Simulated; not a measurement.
# Dy2F2W2S4, PBE: a self-consistent calculation at fixed positions

Program: an electronic-structure code (development build), plane waves with its own PAW datasets. The cell is a known structure type with other elements put in, then strained and with its atoms displaced. It was generated, and needn't be a real material.

## Input

Lengths are in Å, energies in eV and positions fractional. Keys for the starting density, mixing and convergence are left out.

```yaml
crystal:
  lattice:
    - [3.90126, 0.027154, 0.017683]
    - [0.027154, 3.766554, 0.021965]
    - [0.059885, 0.074386, 12.99167]
  atoms:
    - { symbol: Dy, position: [0.227446, 0.238609, 0.089344] }
    - { symbol: Dy, position: [0.749135, 0.777014, 0.90213] }
    - { symbol: F, position: [0.764746, 0.261224, 0.000346] }
    - { symbol: F, position: [0.257197, 0.736718, 0.995749] }
    - { symbol: W, position: [0.252962, 0.257252, 0.634879] }
    - { symbol: W, position: [0.747806, 0.765716, 0.367138] }
    - { symbol: S, position: [0.261757, 0.239978, 0.372022] }
    - { symbol: S, position: [0.748621, 0.775153, 0.613915] }
    - { symbol: S, position: [0.251082, 0.23827, 0.801626] }
    - { symbol: S, position: [0.732801, 0.70868, 0.188284] }
kpoints:
  mp_grid: { grid: [5, 5, 2], shift: [0.5, 0.5, 0.5] }
magnetization:
  spin_polarized: false
scf:
  occupations: { method: fermi_dirac }
  lower_state_search: "off"
hamiltonian:
  pseudopotentials: { kind: paw }
  xc: pbe
basis:
  ecutwfc: 420
```

## Result

- Free energy: -47203.8974 eV per cell, -4720.3897 eV per atom (its zero depends on the PAW datasets)
- Energy extrapolated to zero smearing: -47203.0312 eV per cell
- Valence electrons: 106
- k-points at the start of the run: 25
- Spin: not polarised

Electrons near each atom are the smooth valence density's integral over a sphere (radii in Å: Dy 1.40, F 0.96, W 1.40, S 1.32). The spheres may overlap, only waves up to 11 Å⁻¹ are summed, and the values aren't ionic charges.

| Atom | Electrons |
|---|---|
| Dy 1 | 18.06 |
| Dy 2 | 18.02 |
| F 3 | 6.81 |
| F 4 | 6.80 |
| W 5 | 12.23 |
| W 6 | 12.06 |
| S 7 | 5.26 |
| S 8 | 5.25 |
| S 9 | 5.61 |
| S 10 | 5.46 |

Long-wave Fourier components of the smooth valence density, as its integral over the cell times exp(-iG·r), in electrons:

| h k l | d, Å | Re | Im |
|---|---|---|---|
| 0 0 1 | 12.991 | 23.7 | 0.89 |
| 0 0 2 | 6.495 | 16.9 | 0.61 |
| 0 0 3 | 4.330 | 20.6 | -0.33 |
| 1 0 0 | 3.901 | 1.25 | 0.12 |
| 0 1 0 | 3.766 | 3.23 | -0.36 |
| 1 0 1 | 3.745 | 1.64 | -1.08 |
| 1 0 -1 | 3.727 | 2.82 | 0.26 |
| 0 1 1 | 3.628 | -0.34 | 0.55 |
| 0 1 -1 | 3.606 | 1.93 | -1.80 |
| 1 0 2 | 3.357 | -29.3 | -2.03 |
| 1 0 -2 | 3.331 | 32.0 | 1.51 |
| 0 1 2 | 3.274 | -30.2 | 2.50 |
| 0 0 4 | 3.248 | -27.9 | -1.93 |
| 0 1 -2 | 3.242 | 31.4 | -3.13 |

This state isn't known to be the ground state.
